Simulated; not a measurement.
# H3Ge3Sr3Ga3, a composed functional: a self-consistent calculation at fixed positions

Program: an electronic-structure code (development build), plane waves with its own PAW datasets. The cell is a slab in vacuum. It was generated, and needn't be a real material.

## Input

Lengths are in Å, energies in eV and positions fractional. Keys for the starting density, mixing and convergence are left out.

```yaml
crystal:
  lattice:
    - [5.068535, 0.0, 0.0]
    - [-0.007312, 4.260308, 0.0]
    - [0.0, 0.0, 26.97402788]
  atoms:
    - { symbol: H, position: [0.910738, 0.72635, 0.31511794] }
    - { symbol: H, position: [0.875487, 0.221976, 0.44985595] }
    - { symbol: H, position: [0.881966, 0.725144, 0.58446518] }
    - { symbol: Ge, position: [0.44412, 0.723853, 0.40386427] }
    - { symbol: Ge, position: [0.400911, 0.253421, 0.55156939] }
    - { symbol: Ge, position: [0.423162, 0.680976, 0.68488206] }
    - { symbol: Sr, position: [0.993077, 0.236901, 0.36198584] }
    - { symbol: Sr, position: [0.96869, 0.72259, 0.50320741] }
    - { symbol: Sr, position: [0.988958, 0.202732, 0.63352798] }
    - { symbol: Ga, position: [0.574495, 0.748036, 0.31678979] }
    - { symbol: Ga, position: [0.549927, 0.236758, 0.45519702] }
    - { symbol: Ga, position: [0.529068, 0.714146, 0.59094636] }
kpoints:
  mp_grid: { grid: [4, 4, 1], shift: [0.5, 0.0, 0.0] }
magnetization:
  spin_polarized: false
scf:
  occupations: { method: fermi_dirac }
  lower_state_search: "off"
hamiltonian:
  pseudopotentials: { kind: paw }
  xc: { exchange: pbe, correlation: none }
efield:
  axis: 3
  dipole_correction: true
basis:
  ecutwfc: 420
```

## Result

- Free energy: -34510.2128 eV per cell, -2875.8511 eV per atom (its zero depends on the PAW datasets)
- Energy extrapolated to zero smearing: -34510.1068 eV per cell
- Valence electrons: 114
- k-points at the start of the run: 8
- Spin: not polarised

Electrons near each atom are the smooth valence density's integral over a sphere (radii in Å: H 0.66, Ge 1.40, Sr 1.40, Ga 1.40). The spheres may overlap, only waves up to 11 Å⁻¹ are summed, and the values aren't ionic charges.

| Atom | Electrons |
|---|---|
| H 1 | 0.68 |
| H 2 | 0.71 |
| H 3 | 0.71 |
| Ge 4 | 13.02 |
| Ge 5 | 13.06 |
| Ge 6 | 12.60 |
| Sr 7 | 8.03 |
| Sr 8 | 8.05 |
| Sr 9 | 8.02 |
| Ga 10 | 11.95 |
| Ga 11 | 12.17 |
| Ga 12 | 12.26 |

Long-wave Fourier components of the smooth valence density, as the integral over the cell of the density times exp(-iG·r), in electrons:

| h k l | d, Å | Re | Im |
|---|---|---|---|
| 0 0 1 | 26.974 | -83.7 | 0.19 |
| 0 0 2 | 13.487 | 21.4 | -0.78 |
| 0 0 3 | 8.991 | 19.7 | 2.02 |
| 0 0 4 | 6.744 | -18.7 | -3.51 |
| 0 0 5 | 5.395 | 0.39 | 4.02 |
| 1 0 0 | 5.069 | -40.2 | -2.43 |
| 1 0 1 | 4.981 | 38.1 | 1.18 |
| 1 0 -1 | 4.981 | 19.0 | 2.91 |
| 1 0 2 | 4.745 | -14.0 | -1.07 |
| 1 0 -2 | 4.745 | 1.97 | -1.14 |
| 0 0 6 | 4.496 | 2.61 | -2.51 |
| 1 0 3 | 4.415 | -7.38 | 1.59 |
| 1 0 -3 | 4.415 | -4.49 | -1.76 |
| 0 1 0 | 4.260 | -7.36 | 15.5 |

This state isn't known to be the ground state.
